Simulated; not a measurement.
# TmAg2Rb, r2SCAN: a self-consistent calculation at fixed positions

Program: an electronic-structure code (development build), plane waves with its own PAW datasets. The cell is a known structure type with other elements put in, then strained and with its atoms displaced. It was generated, and needn't be a real material.

## Input

Lengths are in Å, energies in eV and positions fractional. Keys for the starting density, mixing and convergence are left out.

```yaml
crystal:
  lattice:
    - [2.175686, 3.57422, -0.030854]
    - [-2.195343, 3.585569, -0.098875]
    - [0.12849, -2.520865, 7.660044]
  atoms:
    - { symbol: Tm, position: [0.483852, 0.503845, 0.503352] }
    - { symbol: Ag, position: [0.178656, 0.302765, 0.719644] }
    - { symbol: Ag, position: [0.765251, 0.775802, 0.282569] }
    - { symbol: Rb, position: [0.958896, 0.035238, 0.004924] }
kpoints:
  mp_grid: { grid: [5, 5, 3], shift: [0.0, 0.0, 0.0] }
magnetization:
  spin_polarized: false
scf:
  occupations: { method: fermi_dirac }
  lower_state_search: standard
hamiltonian:
  pseudopotentials: { kind: paw }
  xc: r2scan
basis:
  ecutwfc: 500
```

## Result

- Free energy: -31407.1881 eV per cell, -7851.7970 eV per atom (its zero depends on the PAW datasets)
- Energy extrapolated to zero smearing: -31407.0188 eV per cell
- Valence electrons: 70
- k-points at the start of the run: 38
- Spin: not polarised

Electrons near each atom are the smooth valence density's integral over a sphere (radii in Å: Tm 1.40, Ag 1.40, Rb 1.40). The spheres may overlap, only waves up to 11 Å⁻¹ are summed, and the values aren't ionic charges.

| Atom | Electrons |
|---|---|
| Tm 1 | 20.85 |
| Ag 2 | 18.12 |
| Ag 3 | 18.11 |
| Rb 4 | 7.50 |

Long-wave Fourier components of the smooth valence density, as its integral over the cell times exp(-iG·r), in electrons:

| h k l | d, Å | Re | Im |
|---|---|---|---|
| 0 0 1 | 7.610 | -20.6 | 0.26 |
| 0 0 2 | 3.805 | -4.03 | -0.70 |
| 1 0 0 | 3.678 | -4.71 | 0.91 |
| 0 1 0 | 3.661 | -14.7 | -0.11 |
| 0 1 -1 | 3.600 | -4.22 | 5.47 |
| 1 1 -1 | 3.554 | -11.8 | -1.37 |
| 1 0 -1 | 3.530 | -5.76 | -1.59 |
| 1 1 0 | 3.380 | -5.29 | 3.37 |
| 1 0 1 | 3.129 | 43.3 | 6.21 |
| 1 1 -2 | 3.082 | 45.4 | 0.90 |
| 0 1 1 | 3.063 | 44.8 | -8.19 |
| 0 1 -2 | 2.958 | -0.37 | -3.63 |
| 1 0 -2 | 2.873 | -8.54 | -0.39 |
| 1 1 1 | 2.769 | -2.43 | -1.53 |

This state isn't known to be the ground state.
